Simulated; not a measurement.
# Mo4Zr2, PBE: a self-consistent calculation at fixed positions

Program: an electronic-structure code (development build), plane waves with its own PAW datasets. The cell matches entry 1522745 of the Crystallography Open Database, at 0.998 times its volume per atom.

## Input

Lengths are in Å, energies in eV and positions fractional. Keys for the starting density, mixing and convergence are left out.

```yaml
crystal:
  lattice:
    - [0.0, 3.790812, 3.790812]
    - [3.790812, 0.0, 3.790812]
    - [3.790812, 3.790812, 0.0]
  atoms:
    - { symbol: Mo, position: [0.625, 0.625, 0.625] }
    - { symbol: Mo, position: [0.125, 0.625, 0.625] }
    - { symbol: Mo, position: [0.625, 0.625, 0.125] }
    - { symbol: Mo, position: [0.625, 0.125, 0.625] }
    - { symbol: Zr, position: [0.0, 0.0, 0.0] }
    - { symbol: Zr, position: [0.25, 0.25, 0.25] }
kpoints:
  mp_grid: { grid: [4, 4, 4], shift: [0.0, 0.0, 0.0] }
magnetization:
  spin_polarized: false
scf:
  occupations: { method: fermi_dirac }
  lower_state_search: "off"
hamiltonian:
  pseudopotentials: { kind: paw }
  xc: pbe
basis:
  ecutwfc: 420
```

## Result

- Free energy: -28192.7039 eV per cell, -4698.7840 eV per atom (its zero depends on the PAW datasets)
- Energy extrapolated to zero smearing: -28192.6647 eV per cell
- Valence electrons: 80
- k-points at the start of the run: 8
- Spin: not polarised

Electrons near each atom are the smooth valence density's integral over a sphere (radii in Å: Mo 1.40, Zr 1.40). The spheres may overlap, only waves up to 11 Å⁻¹ are summed, and the values aren't ionic charges.

| Atom | Electrons |
|---|---|
| Mo 1 | 12.87 |
| Mo 2 | 12.87 |
| Mo 3 | 12.87 |
| Mo 4 | 12.87 |
| Zr 5 | 10.00 |
| Zr 6 | 10.00 |

Long-wave Fourier components of the smooth valence density, as its integral over the cell times exp(-iG·r), in electrons:

| h k l | d, Å | Re | Im |
|---|---|---|---|
| 0 0 1 | 4.377 | -6.37 | 6.37 |
| 0 1 0 | 4.377 | -6.37 | 6.37 |
| 1 0 0 | 4.377 | -6.37 | 6.37 |
| 1 1 1 | 4.377 | -6.37 | -6.37 |
| 0 1 -1 | 2.680 | 10.2 | 0.00 |
| 1 0 -1 | 2.680 | 10.2 | 0.00 |
| 1 1 2 | 2.680 | 10.2 | 0.00 |
| 1 -1 0 | 2.680 | 10.2 | 0.00 |
| 1 2 1 | 2.680 | 10.2 | 0.00 |
| 2 1 1 | 2.680 | 10.2 | 0.00 |
| 0 1 2 | 2.286 | 11.6 | 11.6 |
| 0 2 1 | 2.286 | 11.6 | 11.6 |
| 1 0 2 | 2.286 | 11.6 | 11.6 |
| 1 1 -1 | 2.286 | 11.6 | -11.6 |

This state isn't known to be the ground state.
